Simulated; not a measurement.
# Lu4S8Mg2Bi, r2SCAN: a self-consistent calculation at fixed positions

Program: an electronic-structure code (development build), plane waves with its own PAW datasets. The cell is a crystal's, with a point defect. It was generated, and needn't be a real material.

## Input

Lengths are in Å, energies in eV and positions fractional. Keys for the starting density, mixing and convergence are left out.

```yaml
crystal:
  lattice:
    - [0.365772, 5.837866, 5.636703]
    - [6.040451, 0.082692, 5.919783]
    - [5.842222, 5.922718, 0.28092]
  atoms:
    - { symbol: Lu, position: [0.62072, 0.626132, 0.62347] }
    - { symbol: Lu, position: [0.124754, 0.627986, 0.623591] }
    - { symbol: Lu, position: [0.615274, 0.619515, 0.133302] }
    - { symbol: Lu, position: [0.62984, 0.124598, 0.624156] }
    - { symbol: S, position: [0.378949, 0.371091, 0.372105] }
    - { symbol: S, position: [0.374695, 0.870917, 0.873077] }
    - { symbol: S, position: [0.377968, 0.376858, 0.87535] }
    - { symbol: S, position: [0.878097, 0.372299, 0.872544] }
    - { symbol: S, position: [0.876021, 0.374327, 0.375983] }
    - { symbol: S, position: [0.880243, 0.869953, 0.877924] }
    - { symbol: S, position: [0.375092, 0.877091, 0.374687] }
    - { symbol: S, position: [0.873171, 0.875907, 0.370676] }
    - { symbol: Mg, position: [0.994711, 0.003826, 0.004023] }
    - { symbol: Mg, position: [0.249594, 0.257628, 0.24209] }
    - { symbol: Bi, position: [0.646341, 0.944556, 0.19472] }
kpoints:
  mp_grid: { grid: [3, 3, 3], shift: [0.5, 0.0, 0.5] }
magnetization:
  spin_polarized: false
scf:
  occupations: { method: gaussian, width: 0.0311 }
  lower_state_search: "off"
hamiltonian:
  pseudopotentials: { kind: paw }
  xc: r2scan
total_charge: -1
basis:
  ecutwfc: 500
```

## Result

- Free energy: -82493.8753 eV per cell, -5499.5917 eV per atom (its zero depends on the PAW datasets)
- Energy extrapolated to zero smearing: -82493.8738 eV per cell
- Valence electrons: 184
- k-points at the start of the run: 14
- Spin: not polarised

Electrons near each atom are the smooth valence density's integral over a sphere (radii in Å: Lu 1.40, S 1.32, Mg 1.40, Bi 1.40). The spheres may overlap, only waves up to 11 Å⁻¹ are summed, and the values aren't ionic charges.

| Atom | Electrons |
|---|---|
| Lu 1 | 22.75 |
| Lu 2 | 22.73 |
| Lu 3 | 22.75 |
| Lu 4 | 22.64 |
| S 5 | 5.35 |
| S 6 | 5.38 |
| S 7 | 5.40 |
| S 8 | 5.35 |
| S 9 | 5.40 |
| S 10 | 5.51 |
| S 11 | 5.96 |
| S 12 | 5.47 |
| Mg 13 | 9.23 |
| Mg 14 | 9.10 |
| Bi 15 | 13.68 |

Long-wave Fourier components of the smooth valence density, as its integral over the cell times exp(-iG·r), in electrons:

| h k l | d, Å | Re | Im |
|---|---|---|---|
| 1 1 1 | 6.912 | -19.8 | -9.76 |
| 0 1 0 | 6.785 | -11.6 | 27.1 |
| 0 0 1 | 6.465 | -19.1 | 9.34 |
| 1 0 0 | 6.342 | -31.2 | 32.2 |
| 1 0 1 | 5.837 | 6.91 | 9.96 |
| 0 1 1 | 5.735 | 7.57 | -9.93 |
| 1 1 0 | 5.617 | -6.45 | 7.20 |
| 1 2 1 | 4.227 | 14.8 | 10.6 |
| 1 1 2 | 4.152 | 26.2 | 0.57 |
| 0 1 -1 | 4.053 | 15.8 | 7.37 |
| 2 1 1 | 4.042 | 6.03 | -3.95 |
| 1 -1 0 | 4.033 | 12.7 | 11.9 |
| 1 0 -1 | 3.829 | 5.92 | -5.45 |
| 1 2 2 | 3.585 | 43.4 | -29.6 |

This state isn't known to be the ground state.
